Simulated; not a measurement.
# Hf2Bi2As2, r2SCAN: a self-consistent calculation at fixed positions

Program: an electronic-structure code (development build), plane waves with its own PAW datasets. The cell is a known structure type with other elements put in, then strained and with its atoms displaced. It was generated, and needn't be a real material.

## Input

Lengths are in Å, energies in eV and positions fractional. Keys for the starting density, mixing and convergence are left out.

```yaml
crystal:
  lattice:
    - [-0.115396, 4.234648, -0.079309]
    - [4.037552, -0.115396, -0.013342]
    - [1.987113, 2.214383, -7.925239]
  atoms:
    - { symbol: Hf, position: [0.285602, 0.327954, 0.375792] }
    - { symbol: Hf, position: [0.689498, 0.660776, 0.64993] }
    - { symbol: Bi, position: [0.484906, 0.000447, 0.985139] }
    - { symbol: Bi, position: [0.97782, 0.517765, 0.988386] }
    - { symbol: As, position: [0.127652, 0.102154, 0.758943] }
    - { symbol: As, position: [0.864314, 0.847838, 0.270291] }
kpoints:
  mp_grid: { grid: [5, 5, 3], shift: [0.0, 0.5, 0.5] }
magnetization:
  spin_polarized: false
scf:
  occupations: { method: fermi_dirac }
  lower_state_search: "off"
hamiltonian:
  pseudopotentials: { kind: paw }
  xc: r2scan
basis:
  ecutwfc: 500
```

## Result

- Free energy: -66013.9232 eV per cell, -11002.3205 eV per atom (its zero depends on the PAW datasets)
- Energy extrapolated to zero smearing: -66013.8605 eV per cell
- Valence electrons: 112
- k-points at the start of the run: 38
- Spin: not polarised

Electrons near each atom are the smooth valence density's integral over a sphere (radii in Å: Hf 1.40, Bi 1.40, As 1.40). The spheres may overlap, only waves up to 11 Å⁻¹ are summed, and the values aren't ionic charges.

| Atom | Electrons |
|---|---|
| Hf 1 | 23.64 |
| Hf 2 | 23.71 |
| Bi 3 | 13.13 |
| Bi 4 | 13.13 |
| As 5 | 14.36 |
| As 6 | 14.15 |

Long-wave Fourier components of the smooth valence density, as its integral over the cell times exp(-iG·r), in electrons:

| h k l | d, Å | Re | Im |
|---|---|---|---|
| 0 0 1 | 7.874 | -5.71 | 4.87 |
| 1 0 1 | 4.123 | -4.90 | -0.89 |
| 1 0 0 | 4.044 | 3.94 | -0.03 |
| 0 0 2 | 3.937 | -8.99 | 8.54 |
| 0 1 1 | 3.914 | 2.92 | 2.89 |
| 0 1 0 | 3.899 | -3.94 | 2.98 |
| 1 0 2 | 3.356 | 20.9 | -0.57 |
| 1 0 -1 | 3.232 | 16.7 | 3.98 |
| 0 1 2 | 3.211 | 17.4 | -2.62 |
| 0 1 -1 | 3.186 | 20.1 | 1.01 |
| 1 -1 0 | 3.003 | 38.2 | -3.92 |
| 1 1 1 | 2.840 | 37.8 | 0.72 |
| 1 -1 1 | 2.826 | -29.8 | -3.11 |
| 1 -1 -1 | 2.786 | -41.8 | -4.56 |

This state isn't known to be the ground state.
